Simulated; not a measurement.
# Lu2Ga6Si, r2SCAN: a self-consistent calculation at fixed positions

Program: an electronic-structure code (development build), plane waves with its own PAW datasets. The cell is a crystal's, with a point defect. It was generated, and needn't be a real material.

## Input

Lengths are in Å, energies in eV and positions fractional. Keys for the starting density, mixing and convergence are left out.

```yaml
crystal:
  lattice:
    - [8.554317, 0.039312, 0.018248]
    - [0.019656, 4.280061, 0.024148]
    - [0.009124, 0.024148, 4.342212]
  atoms:
    - { symbol: Lu, position: [0.002683, 0.996635, 0.015008] }
    - { symbol: Lu, position: [0.496352, 0.021575, 0.008058] }
    - { symbol: Ga, position: [0.997486, 0.499319, 0.508378] }
    - { symbol: Ga, position: [0.49665, 0.487542, 0.497705] }
    - { symbol: Ga, position: [0.252844, 0.01138, 0.499584] }
    - { symbol: Ga, position: [0.743242, 0.000241, 0.481516] }
    - { symbol: Ga, position: [0.258669, 0.483411, 0.01001] }
    - { symbol: Ga, position: [0.744531, 0.494928, 0.987893] }
    - { symbol: Si, position: [0.720212, 0.416756, 0.525662] }
kpoints:
  mp_grid: { grid: [2, 4, 4], shift: [0.5, 0.5, 0.0] }
magnetization:
  spin_polarized: false
scf:
  occupations: { method: fermi_dirac }
  lower_state_search: "off"
hamiltonian:
  pseudopotentials: { kind: paw }
  xc: r2scan
basis:
  ecutwfc: 500
```

## Result

- Free energy: -52863.6179 eV per cell, -5873.7353 eV per atom (its zero depends on the PAW datasets)
- Energy extrapolated to zero smearing: -52863.5477 eV per cell
- Valence electrons: 132
- k-points at the start of the run: 16
- Spin: not polarised

Electrons near each atom are the smooth valence density's integral over a sphere (radii in Å: Lu 1.40, Ga 1.40, Si 1.40). The spheres may overlap, only waves up to 11 Å⁻¹ are summed, and the values aren't ionic charges.

| Atom | Electrons |
|---|---|
| Lu 1 | 22.88 |
| Lu 2 | 22.92 |
| Ga 3 | 12.13 |
| Ga 4 | 12.54 |
| Ga 5 | 11.96 |
| Ga 6 | 12.80 |
| Ga 7 | 11.99 |
| Ga 8 | 12.57 |
| Si 9 | 5.29 |

Long-wave Fourier components of the smooth valence density, as its integral over the cell times exp(-iG·r), in electrons:

| h k l | d, Å | Re | Im |
|---|---|---|---|
| 1 0 0 | 8.554 | -2.47 | 2.37 |
| 0 0 1 | 4.342 | 17.0 | -3.31 |
| 0 1 0 | 4.280 | 17.2 | -6.55 |
| 2 0 0 | 4.277 | 17.3 | 0.09 |
| 1 0 1 | 3.878 | -0.62 | -2.77 |
| 1 0 -1 | 3.865 | 0.65 | -2.43 |
| 1 1 0 | 3.841 | 0.18 | 1.68 |
| 1 -1 0 | 3.813 | 1.31 | -6.48 |
| 0 1 1 | 3.065 | 17.1 | -5.43 |
| 2 0 1 | 3.053 | 17.3 | -0.60 |
| 2 0 -1 | 3.041 | 17.0 | 2.22 |
| 2 1 0 | 3.039 | 16.9 | -1.14 |
| 0 1 -1 | 3.031 | 17.0 | 3.09 |
| 2 -1 0 | 3.011 | 16.7 | -0.65 |

This state isn't known to be the ground state.
